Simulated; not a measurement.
# YRe2Si2, PBE: a self-consistent calculation at fixed positions

Program: an electronic-structure code (development build), plane waves with its own PAW datasets. The cell is a known structure type with other elements put in, then strained and with its atoms displaced. It was generated, and needn't be a real material.

## Input

Lengths are in Å, energies in eV and positions fractional. Keys for the starting density, mixing and convergence are left out.

```yaml
crystal:
  lattice:
    - [-0.007178, 4.046106, -0.001795]
    - [4.052624, -0.007178, 0.008977]
    - [2.012014, 2.021605, -4.831801]
  atoms:
    - { symbol: "Y", position: [0.019667, 0.007669, 0.974009] }
    - { symbol: Re, position: [0.743439, 0.255252, 0.483136] }
    - { symbol: Re, position: [0.270724, 0.778178, 0.480132] }
    - { symbol: Si, position: [0.374153, 0.377894, 0.252263] }
    - { symbol: Si, position: [0.645711, 0.648461, 0.741088] }
kpoints:
  mp_grid: { grid: [5, 5, 4], shift: [0.5, 0.0, 0.0] }
magnetization:
  spin_polarized: false
scf:
  occupations: { method: fermi_dirac }
  lower_state_search: "off"
hamiltonian:
  pseudopotentials: { kind: paw }
  xc: pbe
basis:
  ecutwfc: 420
```

## Result

- Free energy: -26857.8866 eV per cell, -5371.5773 eV per atom (its zero depends on the PAW datasets)
- Energy extrapolated to zero smearing: -26857.8322 eV per cell
- Valence electrons: 49
- k-points at the start of the run: 51
- Spin: not polarised

Electrons near each atom are the smooth valence density's integral over a sphere (radii in Å: Y 1.40, Re 1.40, Si 1.40). The spheres may overlap, only waves up to 11 Å⁻¹ are summed, and the values aren't ionic charges.

| Atom | Electrons |
|---|---|
| Y 1 | 8.99 |
| Re 2 | 14.19 |
| Re 3 | 14.19 |
| Si 4 | 4.58 |
| Si 5 | 4.29 |

Long-wave Fourier components of the smooth valence density, as its integral over the cell times exp(-iG·r), in electrons:

| h k l | d, Å | Re | Im |
|---|---|---|---|
| 0 0 1 | 4.835 | -15.8 | -1.43 |
| 0 1 0 | 3.744 | 5.68 | -0.28 |
| 1 0 1 | 3.734 | 5.48 | 0.49 |
| 0 1 1 | 3.732 | 2.64 | 0.93 |
| 1 0 0 | 3.731 | 2.43 | -0.60 |
| 1 -1 0 | 2.868 | -8.75 | -1.31 |
| 1 1 1 | 2.858 | -8.59 | 0.23 |
| 0 1 -1 | 2.528 | 4.01 | -0.75 |
| 1 0 2 | 2.522 | 4.12 | 0.65 |
| 1 0 -1 | 2.520 | 6.26 | -1.49 |
| 0 1 2 | 2.517 | 5.63 | 1.19 |
| 1 -1 1 | 2.471 | 16.6 | 2.60 |
| 1 1 0 | 2.463 | 16.3 | -2.53 |
| 1 -1 -1 | 2.463 | 16.7 | -1.63 |

This state isn't known to be the ground state.
